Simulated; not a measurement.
# Al16C16Mg8, r2SCAN: a self-consistent calculation at fixed positions

Program: an electronic-structure code (development build), plane waves with its own PAW datasets. The cell is a slab in vacuum. It was generated, and needn't be a real material.

## Input

Lengths are in Å, energies in eV and positions fractional. Keys for the starting density, mixing and convergence are left out.

```yaml
crystal:
  lattice:
    - [3.256256, 0.0, 0.0]
    - [7.5e-05, -5.608935, 0.0]
    - [0.0, 0.0, 38.46937456]
  atoms:
    - { symbol: Al, position: [0.892653, 0.387772, 0.26824843] }
    - { symbol: Al, position: [0.398212, 0.390105, 0.3412914] }
    - { symbol: Al, position: [0.922778, 0.404019, 0.41308702] }
    - { symbol: Al, position: [0.419338, 0.372837, 0.48715354] }
    - { symbol: Al, position: [0.935649, 0.352108, 0.5574541] }
    - { symbol: Al, position: [0.423565, 0.380684, 0.63148523] }
    - { symbol: Al, position: [0.870178, 0.372799, 0.70680353] }
    - { symbol: Al, position: [0.431699, 0.387675, 0.77904502] }
    - { symbol: Al, position: [0.376663, 0.633689, 0.2396282] }
    - { symbol: Al, position: [0.879506, 0.639107, 0.3183586] }
    - { symbol: Al, position: [0.417475, 0.615554, 0.39056381] }
    - { symbol: Al, position: [0.936719, 0.632315, 0.4636466] }
    - { symbol: Al, position: [0.41988, 0.622333, 0.53588454] }
    - { symbol: Al, position: [0.898913, 0.653261, 0.61057032] }
    - { symbol: Al, position: [0.41452, 0.606682, 0.6834691] }
    - { symbol: Al, position: [0.955955, 0.612962, 0.75140941] }
    - { symbol: C, position: [0.923787, 0.730656, 0.26639774] }
    - { symbol: C, position: [0.422449, 0.747808, 0.3397698] }
    - { symbol: C, position: [0.892981, 0.732303, 0.41263939] }
    - { symbol: C, position: [0.422798, 0.731583, 0.48992604] }
    - { symbol: C, position: [0.906479, 0.73746, 0.56094493] }
    - { symbol: C, position: [0.406613, 0.741348, 0.62942046] }
    - { symbol: C, position: [0.976922, 0.734553, 0.7031455] }
    - { symbol: C, position: [0.431885, 0.734088, 0.77781978] }
    - { symbol: C, position: [0.450103, 0.274487, 0.2432243] }
    - { symbol: C, position: [0.913102, 0.242277, 0.31963515] }
    - { symbol: C, position: [0.398262, 0.252648, 0.39065758] }
    - { symbol: C, position: [0.93408, 0.238872, 0.46522393] }
    - { symbol: C, position: [0.367394, 0.264553, 0.53912059] }
    - { symbol: C, position: [0.933808, 0.264877, 0.60950697] }
    - { symbol: C, position: [0.436212, 0.273167, 0.68325943] }
    - { symbol: C, position: [0.921618, 0.268674, 0.75584505] }
    - { symbol: Mg, position: [0.98035, 0.98699, 0.22095498] }
    - { symbol: Mg, position: [0.470077, 0.014811, 0.28875021] }
    - { symbol: Mg, position: [0.919048, 0.00942, 0.36597493] }
    - { symbol: Mg, position: [0.411953, 0.966695, 0.43821465] }
    - { symbol: Mg, position: [0.91807, 0.00016, 0.51275888] }
    - { symbol: Mg, position: [0.44358, 0.992885, 0.58844873] }
    - { symbol: Mg, position: [0.945114, 0.001978, 0.6578673] }
    - { symbol: Mg, position: [0.416233, 0.010282, 0.72871015] }
kpoints:
  mp_grid: { grid: [6, 3, 1], shift: [0.5, 0.5, 0.0] }
magnetization:
  spin_polarized: false
scf:
  occupations: { method: fermi_dirac }
  lower_state_search: "off"
hamiltonian:
  pseudopotentials: { kind: paw }
  xc: r2scan
efield:
  axis: 3
  dipole_correction: true
basis:
  ecutwfc: 500
```

## Result

- Free energy: -28071.7967 eV per cell, -701.7949 eV per atom (its zero depends on the PAW datasets)
- Energy extrapolated to zero smearing: -28071.7006 eV per cell
- Valence electrons: 192
- k-points at the start of the run: 9
- Spin: not polarised

Electrons near each atom are the smooth valence density's integral over a sphere (radii in Å: Al 1.40, C 1.06, Mg 1.40). The spheres may overlap, only waves up to 11 Å⁻¹ are summed, and the values aren't ionic charges.

| Atom | Electrons |
|---|---|
| Al 1 | 3.46 |
| Al 2 | 3.45 |
| Al 3 | 3.59 |
| Al 4 | 3.40 |
| Al 5 | 3.74 |
| Al 6 | 3.45 |
| Al 7 | 3.80 |
| Al 8 | 2.98 |
| Al 9 | 2.96 |
| Al 10 | 3.43 |
| Al 11 | 3.64 |
| Al 12 | 3.30 |
| Al 13 | 3.59 |
| Al 14 | 3.71 |
| Al 15 | 3.77 |
| Al 16 | 3.53 |
| C 17 | 4.11 |
| C 18 | 4.12 |
| C 19 | 4.23 |
| C 20 | 4.16 |
| C 21 | 4.07 |
| C 22 | 4.21 |
| C 23 | 4.17 |
| C 24 | 3.68 |
| C 25 | 3.91 |
| C 26 | 3.98 |
| C 27 | 4.04 |
| C 28 | 3.96 |
| C 29 | 4.24 |
| C 30 | 4.08 |
| C 31 | 4.22 |
| C 32 | 4.06 |
| Mg 33 | 9.04 |
| Mg 34 | 9.29 |
| Mg 35 | 9.33 |
| Mg 36 | 9.27 |
| Mg 37 | 9.33 |
| Mg 38 | 9.43 |
| Mg 39 | 9.26 |
| Mg 40 | 9.23 |

Long-wave Fourier components of the smooth valence density, as its integral over the cell times exp(-iG·r), in electrons:

| h k l | d, Å | Re | Im |
|---|---|---|---|
| 0 0 1 | 38.469 | -101 | -1.98 |
| 0 0 2 | 19.235 | -26.4 | -2.75 |
| 0 0 3 | 12.823 | 24.3 | 3.09 |
| 0 0 4 | 9.617 | 20.9 | 3.09 |
| 0 0 5 | 7.694 | -3.73 | -1.85 |
| 0 0 6 | 6.412 | -16.6 | -4.35 |
| 0 1 0 | 5.609 | 44.2 | 1.57 |
| 0 1 1 | 5.550 | -24.1 | -8.35 |
| 0 1 -1 | 5.550 | -23.2 | 5.92 |
| 0 0 7 | 5.496 | -3.61 | 1.21 |
| 0 1 2 | 5.385 | -6.26 | -1.73 |
| 0 1 -2 | 5.385 | -4.81 | 5.56 |
| 0 1 3 | 5.139 | 7.21 | 3.87 |
| 0 1 -3 | 5.139 | 5.31 | -8.58 |

This state isn't known to be the ground state.
